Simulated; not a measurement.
# BiO4C4H4, a composed functional: a self-consistent calculation at fixed positions

Program: an electronic-structure code (development build), plane waves with its own PAW datasets. The cell is a known structure type with other elements put in, at an estimated volume. It was generated, and needn't be a real material.

## Input

Lengths are in Å, energies in eV and positions fractional. Keys for the starting density, mixing and convergence are left out.

```yaml
crystal:
  lattice:
    - [3.987474, 3.145978, 0.0]
    - [3.987474, -3.145978, 0.0]
    - [2.087197, 0.0, -6.234359]
  atoms:
    - { symbol: Bi, position: [0.9956, 0.0044, 0.0] }
    - { symbol: O, position: [0.8061, 0.2007, 0.7488] }
    - { symbol: O, position: [0.7993, 0.1939, 0.2512] }
    - { symbol: C, position: [0.392, 0.414, 0.5863] }
    - { symbol: C, position: [0.586, 0.608, 0.4137] }
    - { symbol: H, position: [0.231, 0.538, 0.6679] }
    - { symbol: H, position: [0.462, 0.769, 0.3321] }
    - { symbol: H, position: [0.299541, 0.301958, 0.50174] }
    - { symbol: H, position: [0.698042, 0.700459, 0.49826] }
    - { symbol: C, position: [0.5435, 0.1941, 0.7576] }
    - { symbol: C, position: [0.8059, 0.4565, 0.2424] }
    - { symbol: O, position: [0.4096, 0.0128, 0.9029] }
    - { symbol: O, position: [0.9872, 0.5904, 0.0971] }
kpoints:
  mp_grid: { grid: [4, 4, 3], shift: [0.0, 0.0, 0.5] }
magnetization:
  spin_polarized: false
scf:
  occupations: { method: gaussian, width: 0.0415 }
  lower_state_search: "off"
hamiltonian:
  pseudopotentials: { kind: paw }
  xc: { exchange: { b88: 0.16, slater: 0.84 }, correlation: lda }
basis:
  ecutwfc: 420
```

## Result

- Free energy: -15430.4404 eV per cell, -1186.9570 eV per atom (its zero depends on the PAW datasets)
- Energy extrapolated to zero smearing: -15430.4382 eV per cell
- Valence electrons: 59
- k-points at the start of the run: 17
- Spin: not polarised

Electrons near each atom are the smooth valence density's integral over a sphere (radii in Å: Bi 1.40, O 0.95, C 1.06, H 0.66). The spheres may overlap, only waves up to 11 Å⁻¹ are summed, and the values aren't ionic charges.

| Atom | Electrons |
|---|---|
| Bi 1 | 13.25 |
| O 2 | 5.92 |
| O 3 | 5.92 |
| C 4 | 4.51 |
| C 5 | 4.51 |
| H 6 | 0.94 |
| H 7 | 0.94 |
| H 8 | 0.82 |
| H 9 | 0.82 |
| C 10 | 5.04 |
| C 11 | 5.04 |
| O 12 | 5.93 |
| O 13 | 5.93 |

Long-wave Fourier components of the smooth valence density, as its integral over the cell times exp(-iG·r), in electrons:

| h k l | d, Å | Re | Im |
|---|---|---|---|
| 0 0 1 | 6.234 | 13.2 | 0.00 |
| 0 1 0 | 4.837 | 7.09 | -10.3 |
| 1 0 0 | 4.837 | 7.09 | 10.3 |
| 0 1 1 | 4.264 | 22.2 | 8.94 |
| 1 0 1 | 4.264 | 22.2 | -8.94 |
| 1 1 1 | 3.814 | -4.40 | 0.00 |
| 1 1 0 | 3.781 | 11.3 | 0.00 |
| 0 1 -1 | 3.493 | 8.59 | -6.35 |
| 1 0 -1 | 3.493 | 8.59 | 6.35 |
| 1 -1 0 | 3.146 | -3.01 | -1.02 |
| 0 0 2 | 3.117 | 0.84 | 0.00 |
| 1 0 2 | 2.902 | 4.24 | -19.4 |
| 0 1 2 | 2.902 | 4.24 | 19.4 |
| 1 1 2 | 2.899 | 4.58 | 0.00 |

This state isn't known to be the ground state.
